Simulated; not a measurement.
# Hf3O7Ca2, r2SCAN: a self-consistent calculation at fixed positions

Program: an electronic-structure code (development build), plane waves with its own PAW datasets. The cell is a crystal's, with a point defect. It was generated, and needn't be a real material.

## Input

Lengths are in Å, energies in eV and positions fractional. Keys for the starting density, mixing and convergence are left out.

```yaml
crystal:
  lattice:
    - [-0.025991, 6.159716, 0.042389]
    - [5.95405, -3.104321, 0.00188]
    - [1.780366, -0.041113, -4.778647]
  atoms:
    - { symbol: Hf, position: [0.278347, 0.008873, 0.989096] }
    - { symbol: Hf, position: [0.737135, 0.988581, 0.998086] }
    - { symbol: O, position: [0.601135, 0.196622, 0.042096] }
    - { symbol: O, position: [0.381482, 0.787285, 0.977357] }
    - { symbol: Ca, position: [0.706613, 0.458243, 0.355428] }
    - { symbol: Ca, position: [0.274558, 0.534589, 0.665905] }
    - { symbol: Hf, position: [0.015044, 0.014363, 0.501096] }
    - { symbol: O, position: [0.125769, 0.794908, 0.400331] }
    - { symbol: O, position: [0.697165, 0.822671, 0.3911] }
    - { symbol: O, position: [0.856624, 0.204877, 0.612273] }
    - { symbol: O, position: [0.097819, 0.207907, 0.104599] }
    - { symbol: O, position: [0.888637, 0.797776, 0.89949] }
kpoints:
  mp_grid: { grid: [4, 3, 4], shift: [0.5, 0.0, 0.5] }
magnetization:
  spin_polarized: false
scf:
  occupations: { method: fermi_dirac }
  lower_state_search: "off"
hamiltonian:
  pseudopotentials: { kind: paw }
  xc: r2scan
basis:
  ecutwfc: 500
```

## Result

- Free energy: -54841.8645 eV per cell, -4570.1554 eV per atom (its zero depends on the PAW datasets)
- Energy extrapolated to zero smearing: -54841.8643 eV per cell
- Valence electrons: 140
- k-points at the start of the run: 24
- Spin: not polarised

Electrons near each atom are the smooth valence density's integral over a sphere (radii in Å: Hf 1.40, O 0.95, Ca 1.40). The spheres may overlap, only waves up to 11 Å⁻¹ are summed, and the values aren't ionic charges.

| Atom | Electrons |
|---|---|
| Hf 1 | 24.84 |
| Hf 2 | 25.03 |
| O 3 | 5.88 |
| O 4 | 5.87 |
| Ca 5 | 8.39 |
| Ca 6 | 8.42 |
| Hf 7 | 24.74 |
| O 8 | 5.79 |
| O 9 | 5.91 |
| O 10 | 5.84 |
| O 11 | 5.84 |
| O 12 | 5.85 |

Long-wave Fourier components of the smooth valence density, as its integral over the cell times exp(-iG·r), in electrons:

| h k l | d, Å | Re | Im |
|---|---|---|---|
| 0 1 0 | 5.575 | 63.9 | 2.99 |
| 1 -1 0 | 5.398 | 16.8 | 4.12 |
| 1 0 0 | 5.385 | 18.9 | 3.42 |
| 0 0 1 | 4.785 | 19.5 | -1.30 |
| 0 1 1 | 4.474 | 28.6 | -1.33 |
| 1 -1 -1 | 3.950 | -12.3 | 1.55 |
| 1 0 1 | 3.888 | -20.7 | -0.72 |
| 1 0 -1 | 3.330 | -33.7 | -3.82 |
| 1 -1 1 | 3.299 | -30.3 | -3.09 |
| 1 -2 0 | 3.187 | 16.1 | -0.65 |
| 1 1 0 | 3.178 | 19.7 | -1.16 |
| 0 1 -1 | 3.135 | 26.0 | -0.60 |
| 1 -2 -1 | 3.126 | -29.9 | 1.20 |
| 1 1 1 | 3.089 | -37.2 | 5.62 |

This state isn't known to be the ground state.
